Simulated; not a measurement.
# Ti4Re2Si4, HSE06: a self-consistent calculation at fixed positions

Program: an electronic-structure code (development build), plane waves with its own PAW datasets. The cell is a known structure type with other elements put in, at an estimated volume. It was generated, and needn't be a real material.

## Input

Lengths are in Å, energies in eV and positions fractional. Keys for the starting density, mixing and convergence are left out.

```yaml
crystal:
  lattice:
    - [6.491599, 0.0, 0.0]
    - [0.0, 6.491599, 0.0]
    - [0.0, 0.0, 3.509954]
  atoms:
    - { symbol: Ti, position: [0.18, 0.68, 0.5] }
    - { symbol: Ti, position: [0.32, 0.18, 0.5] }
    - { symbol: Ti, position: [0.82, 0.32, 0.5] }
    - { symbol: Ti, position: [0.68, 0.82, 0.5] }
    - { symbol: Re, position: [0.0, 0.0, 0.0] }
    - { symbol: Re, position: [0.5, 0.5, 0.0] }
    - { symbol: Si, position: [0.389, 0.889, 0.0] }
    - { symbol: Si, position: [0.111, 0.389, 0.0] }
    - { symbol: Si, position: [0.611, 0.111, 0.0] }
    - { symbol: Si, position: [0.889, 0.611, 0.0] }
kpoints:
  mp_grid: { grid: [2, 2, 4], shift: [0, 0, 0] }
magnetization:
  spin_polarized: false
scf:
  occupations: { method: fermi_dirac, width: 0.018 }
hamiltonian:
  pseudopotentials: { kind: paw }
  xc: hse06
basis:
  ecutwfc: 420
```

## Result

The hybrid ran on the mesh above. Its free energy and density were then corrected to a 3×3×5 mesh, by adding the change that a PBE run showed between the two meshes.

- Free energy: -34285.4786 eV per cell, -3428.5479 eV per atom (its zero depends on the PAW datasets)
- Valence electrons: 94
- k-points at the start of the run: 9
- Spin: not polarised

Electrons near each atom are the smooth valence density's integral over a sphere (radii in Å: Ti 1.40, Re 1.40, Si 1.40). The spheres may overlap, only waves up to 11 Å⁻¹ are summed, and the values aren't ionic charges.

| Atom | Electrons |
|---|---|
| Ti 1 | 11.02 |
| Ti 2 | 11.02 |
| Ti 3 | 11.02 |
| Ti 4 | 11.02 |
| Re 5 | 13.57 |
| Re 6 | 13.57 |
| Si 7 | 4.13 |
| Si 8 | 4.13 |
| Si 9 | 4.13 |
| Si 10 | 4.13 |

Long-wave Fourier components of the smooth valence density, as its integral over the cell times exp(-iG·r), in electrons:

| h k l | d, Å | Re | Im |
|---|---|---|---|
| 1 1 0 | 4.590 | 10.5 | 0.00 |
| 1 -1 0 | 4.590 | 10.5 | 0.00 |
| 0 0 1 | 3.510 | -7.17 | 0.00 |
| 0 2 0 | 3.246 | -0.78 | 0.00 |
| 2 0 0 | 3.246 | -0.78 | 0.00 |
| 1 2 0 | 2.903 | -17.1 | 0.00 |
| 1 -2 0 | 2.903 | 17.1 | 0.00 |
| 2 1 0 | 2.903 | 17.1 | 0.00 |
| 2 -1 0 | 2.903 | -17.1 | 0.00 |
| 1 1 1 | 2.788 | 17.8 | 0.00 |
| 1 1 -1 | 2.788 | 17.8 | 0.00 |
| 1 -1 1 | 2.788 | 17.8 | 0.00 |
| 1 -1 -1 | 2.788 | 17.8 | 0.00 |
| 0 2 1 | 2.383 | 27.2 | 0.00 |

This state isn't known to be the ground state.
